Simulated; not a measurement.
# Sb2Br2O10, r2SCAN: a self-consistent calculation at fixed positions

Program: an electronic-structure code (development build), plane waves with its own PAW datasets. The cell is disordered. It was generated, and needn't be a real material.

## Input

Lengths are in Å, energies in eV and positions fractional. Keys for the starting density, mixing and convergence are left out.

```yaml
crystal:
  lattice:
    - [8.93754, -0.237726, -0.452529]
    - [0.447969, 4.391983, 0.038498]
    - [-0.646874, 0.576218, 5.908996]
  atoms:
    - { symbol: Sb, position: [0.429247, 0.351832, 0.873925] }
    - { symbol: Sb, position: [0.195175, 0.863183, 0.065925] }
    - { symbol: Br, position: [0.887391, 0.984015, 0.699577] }
    - { symbol: Br, position: [0.692666, 0.905958, 0.205543] }
    - { symbol: O, position: [0.967287, 0.090137, 0.294798] }
    - { symbol: O, position: [0.363908, 0.88351, 0.553095] }
    - { symbol: O, position: [0.055424, 0.418842, 0.831577] }
    - { symbol: O, position: [0.591513, 0.104268, 0.562211] }
    - { symbol: O, position: [0.149802, 0.204321, 0.560003] }
    - { symbol: O, position: [0.306948, 0.311453, 0.322505] }
    - { symbol: O, position: [0.746721, 0.390618, 0.949899] }
    - { symbol: O, position: [0.736197, 0.522711, 0.581856] }
    - { symbol: O, position: [0.94034, 0.575773, 0.154105] }
    - { symbol: O, position: [0.504734, 0.569878, 0.388689] }
kpoints:
  mp_grid: { grid: [2, 4, 3], shift: [0.0, 0.0, 0.5] }
magnetization:
  spin_polarized: false
scf:
  occupations: { method: fermi_dirac }
  lower_state_search: "off"
hamiltonian:
  pseudopotentials: { kind: paw }
  xc: r2scan
basis:
  ecutwfc: 500
```

## Result

- Free energy: -24219.8545 eV per cell, -1729.9896 eV per atom (its zero depends on the PAW datasets)
- Energy extrapolated to zero smearing: -24219.6058 eV per cell
- Valence electrons: 104
- k-points at the start of the run: 14
- Spin: not polarised

Electrons near each atom are the smooth valence density's integral over a sphere (radii in Å: Sb 1.40, Br 1.40, O 0.95). The spheres may overlap, only waves up to 11 Å⁻¹ are summed, and the values aren't ionic charges.

| Atom | Electrons |
|---|---|
| Sb 1 | 12.49 |
| Sb 2 | 12.47 |
| Br 3 | 5.61 |
| Br 4 | 5.67 |
| O 5 | 5.15 |
| O 6 | 5.18 |
| O 7 | 5.23 |
| O 8 | 5.16 |
| O 9 | 5.14 |
| O 10 | 5.23 |
| O 11 | 5.17 |
| O 12 | 5.14 |
| O 13 | 5.14 |
| O 14 | 5.14 |

Long-wave Fourier components of the smooth valence density, as its integral over the cell times exp(-iG·r), in electrons:

| h k l | d, Å | Re | Im |
|---|---|---|---|
| 1 0 0 | 8.799 | -2.33 | -7.16 |
| 0 0 1 | 5.861 | 2.49 | 0.59 |
| 1 0 -1 | 5.309 | 10.2 | -0.42 |
| 1 0 1 | 4.537 | 5.95 | -10.7 |
| 2 0 0 | 4.399 | -0.94 | 2.70 |
| 0 1 0 | 4.377 | -2.40 | -10.3 |
| 1 1 0 | 4.070 | 5.13 | -1.93 |
| 2 0 -1 | 3.844 | -1.56 | -2.78 |
| 1 -1 0 | 3.784 | 7.22 | -10.1 |
| 0 1 1 | 3.703 | 3.81 | -2.95 |
| 1 -1 -1 | 3.450 | -10.2 | -10.6 |
| 1 1 1 | 3.377 | 4.39 | 5.89 |
| 0 1 -1 | 3.340 | -17.7 | 9.05 |
| 1 1 -1 | 3.309 | 9.93 | 10.2 |

This state isn't known to be the ground state.
